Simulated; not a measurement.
# Ag4Hg2Pb4, a composed functional: a self-consistent calculation at fixed positions

Program: an electronic-structure code (development build), plane waves with its own PAW datasets. The cell is a slab in vacuum. It was generated, and needn't be a real material.

## Input

Lengths are in Å, energies in eV and positions fractional. Keys for the starting density, mixing and convergence are left out.

```yaml
crystal:
  lattice:
    - [6.696317, 0.0, 0.0]
    - [-1.114114, 9.248842, 0.0]
    - [0.0, 0.0, 19.81481962]
  atoms:
    - { symbol: Ag, position: [0.279278, 0.004917, 0.57102814] }
    - { symbol: Ag, position: [0.066666, 0.379051, 0.43950962] }
    - { symbol: Ag, position: [0.546245, 0.225855, 0.47115018] }
    - { symbol: Ag, position: [0.894886, 0.675998, 0.42897186] }
    - { symbol: Hg, position: [0.978288, 0.019085, 0.43280753] }
    - { symbol: Hg, position: [0.423771, 0.615279, 0.52328156] }
    - { symbol: Pb, position: [0.132873, 0.74616, 0.53813797] }
    - { symbol: Pb, position: [0.152452, 0.267176, 0.55234351] }
    - { symbol: Pb, position: [0.689242, 0.472814, 0.51357247] }
    - { symbol: Pb, position: [0.675183, 0.952102, 0.49214051] }
kpoints:
  mp_grid: { grid: [3, 2, 1], shift: [0.5, 0.5, 0.0] }
magnetization:
  spin_polarized: false
scf:
  occupations: { method: gaussian, width: 0.2056 }
  lower_state_search: "off"
hamiltonian:
  pseudopotentials: { kind: paw }
  xc: { exchange: { b88: 0.56, slater: 0.44 }, correlation: lda }
efield:
  axis: 3
  dipole_correction: true
basis:
  ecutwfc: 420
```

## Result

- Free energy: -105209.5023 eV per cell, -10520.9502 eV per atom (its zero depends on the PAW datasets)
- Energy extrapolated to zero smearing: -105209.4201 eV per cell
- Valence electrons: 172
- k-points at the start of the run: 3
- Spin: not polarised

Electrons near each atom are the smooth valence density's integral over a sphere (radii in Å: Ag 1.40, Hg 1.40, Pb 1.40). The spheres may overlap, only waves up to 11 Å⁻¹ are summed, and the values aren't ionic charges.

| Atom | Electrons |
|---|---|
| Ag 1 | 18.09 |
| Ag 2 | 17.99 |
| Ag 3 | 18.08 |
| Ag 4 | 18.00 |
| Hg 5 | 18.72 |
| Hg 6 | 18.95 |
| Pb 7 | 12.25 |
| Pb 8 | 12.04 |
| Pb 9 | 12.33 |
| Pb 10 | 12.18 |

Long-wave Fourier components of the smooth valence density, as its integral over the cell times exp(-iG·r), in electrons:

| h k l | d, Å | Re | Im |
|---|---|---|---|
| 0 0 1 | 19.815 | -161 | -7.38 |
| 0 0 2 | 9.907 | 132 | 12.8 |
| 0 1 0 | 9.249 | 2.13 | -2.78 |
| 0 1 1 | 8.381 | -2.58 | 6.45 |
| 0 1 -1 | 8.381 | 1.30 | -0.96 |
| 0 1 2 | 6.761 | 1.17 | -8.55 |
| 0 1 -2 | 6.761 | -7.75 | 3.40 |
| 1 0 0 | 6.648 | 16.6 | -11.2 |
| 0 0 3 | 6.605 | -90.9 | -15.0 |
| 1 0 1 | 6.303 | 4.45 | -6.10 |
| 1 0 -1 | 6.303 | -29.7 | 25.0 |
| 1 -1 0 | 5.733 | 10.5 | -12.1 |
| 1 0 2 | 5.521 | -28.6 | 22.5 |
| 1 0 -2 | 5.521 | 32.3 | -32.0 |

This state isn't known to be the ground state.
